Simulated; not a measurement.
# Br6Rb2V2, PBE +U: a self-consistent calculation at fixed positions

Program: an electronic-structure code (development build), plane waves with its own PAW datasets. The cell is a known structure type with other elements put in, then strained and with its atoms displaced. It was generated, and needn't be a real material.

## Input

Lengths are in Å, energies in eV and positions fractional. Keys for the starting density, mixing and convergence are left out.

```yaml
crystal:
  lattice:
    - [3.649018, 6.353874, -0.019876]
    - [-3.680247, 6.371905, -0.013936]
    - [-0.004951, -0.016267, 6.149217]
  atoms:
    - { symbol: Br, position: [0.156964, 0.156547, 0.264998] }
    - { symbol: Br, position: [0.86058, 0.317164, 0.746744] }
    - { symbol: Br, position: [0.688005, 0.154062, 0.250623] }
    - { symbol: Br, position: [0.831199, 0.85341, 0.766168] }
    - { symbol: Br, position: [0.140766, 0.687763, 0.253633] }
    - { symbol: Br, position: [0.325231, 0.844644, 0.752534] }
    - { symbol: Rb, position: [0.336482, 0.345602, 0.749748] }
    - { symbol: Rb, position: [0.664737, 0.666395, 0.26038] }
    - { symbol: V, position: [0.997058, 0.992821, 0.003528], spin: 2.0 }
    - { symbol: V, position: [0.989208, 0.00755, 0.480026], spin: -2.0 }
kpoints:
  mp_grid: { grid: [3, 3, 3], shift: [0.5, 0.5, 0.0] }
magnetization:
  spin_polarized: true
  magnetic_field: 2.26
scf:
  occupations: { method: fermi_dirac }
hamiltonian:
  pseudopotentials: { kind: paw }
  xc: pbe
  hubbard:
    projectors: all-electron-ortho-atomic
    sites: [{ species: V, l: d, u_eff: 4.25 }]
basis:
  ecutwfc: 420
```

## Result

- Free energy: -29066.7374 eV per cell, -2906.6737 eV per atom (its zero depends on the PAW datasets)
- Energy extrapolated to zero smearing: -29066.7374 eV per cell
- Valence electrons: 86
- k-points at the start of the run: 14
- Spin: collinear
- Total spin moment of the cell: about 0.0 μB

Electrons near each atom are the smooth valence density's integral over a sphere (radii in Å: Br 1.40, Rb 1.40, V 1.40). The spheres may overlap, only waves up to 11 Å⁻¹ are summed, and the values aren't ionic charges. The spin moments are the program's own, from other spheres that don't overlap.

| Atom | Electrons | Spin moment, μB |
|---|---|---|
| Br 1 | 6.23 | -0.01 |
| Br 2 | 6.19 | 0.00 |
| Br 3 | 6.29 | -0.01 |
| Br 4 | 6.22 | 0.01 |
| Br 5 | 6.25 | 0.00 |
| Br 6 | 6.17 | 0.00 |
| Rb 7 | 7.44 | 0.00 |
| Rb 8 | 7.44 | 0.00 |
| V 9 | 12.19 | 2.41 |
| V 10 | 12.25 | -2.36 |

Long-wave Fourier components of the smooth valence density, as its integral over the cell times exp(-iG·r), in electrons:

| h k l | d, Å | Re | Im |
|---|---|---|---|
| 0 1 0 | 6.365 | 24.0 | 0.17 |
| 1 1 0 | 6.363 | 23.1 | 0.82 |
| 1 0 0 | 6.338 | 24.1 | 1.41 |
| 0 0 1 | 6.149 | -0.53 | -1.62 |
| 1 1 -1 | 4.434 | 2.93 | 3.14 |
| 0 1 -1 | 4.425 | -2.82 | 3.30 |
| 1 0 -1 | 4.422 | -3.49 | 2.10 |
| 0 1 1 | 4.420 | 3.69 | -0.41 |
| 1 1 1 | 4.410 | -2.60 | -0.05 |
| 1 0 1 | 4.404 | 3.75 | -2.32 |
| 1 2 0 | 3.679 | 21.3 | 0.18 |
| 1 -1 0 | 3.665 | 21.6 | 1.99 |
| 2 1 0 | 3.663 | 21.1 | 1.27 |
| 0 2 0 | 3.182 | 4.67 | 0.47 |

This state isn't known to be the ground state.
